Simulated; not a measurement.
# Zr2Fe4, PBE0: a self-consistent calculation at fixed positions

Program: an electronic-structure code (development build), plane waves with its own PAW datasets. The cell matches entry 1523305 of the Crystallography Open Database, at 1.023 times its volume per atom.

## Input

Lengths are in Å, energies in eV and positions fractional. Keys for the starting density, mixing and convergence are left out.

```yaml
crystal:
  lattice:
    - [0.0, 3.57029583, 3.57029583]
    - [3.57029583, 0.0, 3.57029583]
    - [3.57029583, 3.57029583, 0.0]
  atoms:
    - { symbol: Zr, position: [0.0, 0.0, 0.0] }
    - { symbol: Zr, position: [0.25, 0.25, 0.25] }
    - { symbol: Fe, position: [0.625, 0.625, 0.625], spin: 4.0 }
    - { symbol: Fe, position: [0.125, 0.625, 0.625], spin: -4.0 }
    - { symbol: Fe, position: [0.625, 0.625, 0.125], spin: 4.0 }
    - { symbol: Fe, position: [0.625, 0.125, 0.625], spin: -4.0 }
kpoints:
  mp_grid: { grid: [5, 5, 5], shift: [0, 0, 0] }
magnetization:
  spin_polarized: true
scf:
  occupations: { method: fermi_dirac }
hamiltonian:
  pseudopotentials: { kind: paw }
  xc: pbe0
basis:
  ecutwfc: 420
```

## Result

- Free energy: -26289.1136 eV per cell, -4381.5189 eV per atom (its zero depends on the PAW datasets)
- Energy extrapolated to zero smearing: -26289.0971 eV per cell
- Valence electrons: 88
- k-points at the start of the run: 27
- Spin: collinear
- Total spin moment of the cell: about 8.0 μB

Electrons near each atom are the smooth valence density's integral over a sphere (radii in Å: Zr 1.40, Fe 1.40). The spheres may overlap, only waves up to 11 Å⁻¹ are summed, and the values aren't ionic charges. The spin moments are the program's own, from other spheres that don't overlap.

| Atom | Electrons | Spin moment, μB |
|---|---|---|
| Zr 1 | 10.04 | -0.90 |
| Zr 2 | 10.04 | -0.90 |
| Fe 3 | 15.81 | 2.97 |
| Fe 4 | 15.82 | 2.96 |
| Fe 5 | 15.81 | 2.97 |
| Fe 6 | 15.82 | 2.96 |

Long-wave Fourier components of the smooth valence density, as its integral over the cell times exp(-iG·r), in electrons:

| h k l | d, Å | Re | Im |
|---|---|---|---|
| 0 0 1 | 4.123 | -10.7 | 10.7 |
| 0 1 0 | 4.123 | -10.7 | 10.7 |
| 1 0 0 | 4.123 | -10.7 | 10.7 |
| 1 1 1 | 4.123 | -10.7 | -10.7 |
| 0 1 -1 | 2.525 | 9.42 | 0.00 |
| 1 0 -1 | 2.525 | 9.42 | 0.00 |
| 1 1 2 | 2.525 | 9.41 | 0.00 |
| 1 2 1 | 2.525 | 9.42 | 0.00 |
| 1 -1 0 | 2.525 | 9.41 | 0.00 |
| 2 1 1 | 2.525 | 9.42 | 0.00 |
| 0 1 2 | 2.153 | 16.2 | 16.2 |
| 0 2 1 | 2.153 | 16.2 | 16.2 |
| 1 0 2 | 2.153 | 16.2 | 16.2 |
| 1 1 -1 | 2.153 | 16.2 | -16.2 |

This state isn't known to be the ground state.
